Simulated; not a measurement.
# NiCl2, a composed functional: a self-consistent calculation at fixed positions

Program: an electronic-structure code (development build), plane waves with its own PAW datasets. The cell matches entry 9009132 of the Crystallography Open Database, at 1.006 times its volume per atom.

## Input

Lengths are in Å, energies in eV and positions fractional. Keys for the starting density, mixing and convergence are left out.

```yaml
crystal:
  lattice:
    - [1.77521139, 1.02492278, 5.79043591]
    - [-1.77521139, 1.02492278, 5.79043591]
    - [0.0, -2.04983554, 5.79043591]
  atoms:
    - { symbol: Ni, position: [0.0, 0.0, 0.0], spin: 2.0 }
    - { symbol: Cl, position: [0.25, 0.25, 0.25] }
    - { symbol: Cl, position: [0.75, 0.75, 0.75] }
kpoints:
  mp_grid: { grid: [4, 4, 4], shift: [0, 0, 0] }
magnetization:
  spin_polarized: true
scf:
  occupations: { method: gaussian, width: 0.0666 }
hamiltonian:
  pseudopotentials: { kind: paw }
  xc: { preset: r2scan0, exx: 0.15 }
basis:
  ecutwfc: 500
```

## Result

The hybrid ran on the mesh above. Its free energy and density were then corrected to a 6×6×6 mesh, by adding the change that an r2SCAN run showed between the two meshes.

- Free energy: -8014.1416 eV per cell, -2671.3805 eV per atom (its zero depends on the PAW datasets)
- Valence electrons: 32
- k-points at the start of the run: 13
- Spin: collinear
- Total spin moment of the cell: about 2.0 μB

Electrons near each atom are the smooth valence density's integral over a sphere (radii in Å: Ni 1.38, Cl 1.28). The spheres may overlap, only waves up to 11 Å⁻¹ are summed, and the values aren't ionic charges. The spin moments are the program's own, from other spheres that don't overlap.

| Atom | Electrons | Spin moment, μB |
|---|---|---|
| Ni 1 | 16.95 | 1.73 |
| Cl 2 | 6.23 | 0.13 |
| Cl 3 | 6.23 | 0.13 |

Long-wave Fourier components of the smooth valence density, as its integral over the cell times exp(-iG·r), in electrons:

| h k l | d, Å | Re | Im |
|---|---|---|---|
| 1 1 1 | 5.790 | 16.3 | 0.00 |
| 0 1 0 | 3.028 | 13.4 | 0.00 |
| 1 0 0 | 3.028 | 13.4 | 0.00 |
| 0 0 1 | 3.028 | 13.4 | 0.00 |
| 0 1 1 | 2.898 | 6.54 | 0.00 |
| 1 0 1 | 2.898 | 6.54 | 0.00 |
| 1 1 0 | 2.898 | 6.54 | 0.00 |
| 2 2 2 | 2.895 | 6.58 | 0.00 |
| 1 2 1 | 2.510 | 17.4 | 0.00 |
| 2 1 1 | 2.510 | 17.4 | 0.00 |
| 1 1 2 | 2.510 | 17.4 | 0.00 |
| 1 2 2 | 2.303 | 11.5 | 0.00 |
| 2 1 2 | 2.303 | 11.5 | 0.00 |
| 2 2 1 | 2.303 | 11.5 | 0.00 |

This state isn't known to be the ground state.
